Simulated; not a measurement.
# U3Se3, PBE: a self-consistent calculation at fixed positions

Program: an electronic-structure code (development build), plane waves with its own PAW datasets. The cell is a known structure type with other elements put in, at an estimated volume. It was generated, and needn't be a real material.

## Input

Lengths are in Å, energies in eV and positions fractional. Keys for the starting density, mixing and convergence are left out.

```yaml
crystal:
  lattice:
    - [4.24492197, 0.0, 0.0]
    - [-2.12246149, 3.67621453, 0.0]
    - [0.0, 0.0, 9.73475011]
  atoms:
    - { symbol: U, position: [0.3333, 0.0, 0.3333] }
    - { symbol: U, position: [0.0, 0.3333, 0.66663] }
    - { symbol: U, position: [0.6667, 0.6667, 0.99997] }
    - { symbol: Se, position: [0.21, 0.0, 0.8333] }
    - { symbol: Se, position: [0.0, 0.21, 0.16663] }
    - { symbol: Se, position: [0.79, 0.79, 0.49997] }
kpoints:
  mp_grid: { grid: [5, 5, 2], shift: [0.0, 0.0, 0.0] }
magnetization:
  spin_polarized: true
scf:
  occupations: { method: fermi_dirac, width: 0.0501 }
hamiltonian:
  pseudopotentials: { kind: paw }
  xc: pbe
basis:
  ecutwfc: 420
```

## Result

- Free energy: -58681.6281 eV per cell, -9780.2713 eV per atom (its zero depends on the PAW datasets)
- Energy extrapolated to zero smearing: -58681.5715 eV per cell
- Valence electrons: 90
- k-points at the start of the run: 10
- Spin: collinear
- Total spin moment of the cell: about 8.9 μB

Electrons near each atom are the smooth valence density's integral over a sphere (radii in Å: U 1.40, Se 1.40). The spheres may overlap, only waves up to 11 Å⁻¹ are summed, and the values aren't ionic charges. The spin moments are the program's own, from other spheres that don't overlap.

| Atom | Electrons | Spin moment, μB |
|---|---|---|
| U 1 | 11.05 | 2.21 |
| U 2 | 11.05 | 2.21 |
| U 3 | 11.05 | 2.21 |
| Se 4 | 15.42 | -0.03 |
| Se 5 | 15.42 | -0.03 |
| Se 6 | 15.42 | -0.03 |

Long-wave Fourier components of the smooth valence density, as the integral over the cell of the density times exp(-iG·r), in electrons:

| h k l | d, Å | Re | Im |
|---|---|---|---|
| 1 0 0 | 3.676 | 18.4 | 0.00 |
| 1 -1 0 | 3.676 | 18.4 | 0.00 |
| 0 1 0 | 3.676 | 18.4 | 0.00 |
| 1 0 1 | 3.439 | 4.21 | -7.29 |
| 1 0 -1 | 3.439 | -5.46 | -9.46 |
| 1 -1 1 | 3.439 | 10.9 | 0.00 |
| 1 -1 -1 | 3.439 | -8.42 | 0.00 |
| 0 1 1 | 3.439 | -5.46 | -9.46 |
| 0 1 -1 | 3.439 | 4.21 | -7.29 |
| 0 0 3 | 3.245 | -15.7 | -0.01 |
| 0 1 2 | 2.933 | -21.0 | 36.3 |
| 0 1 -2 | 2.933 | 5.04 | 8.71 |
| 1 0 2 | 2.933 | 5.03 | 8.72 |
| 1 0 -2 | 2.933 | -21.0 | 36.4 |

This state isn't known to be the ground state. An open f shell has many self-consistent states, and a run often ends in a higher one.
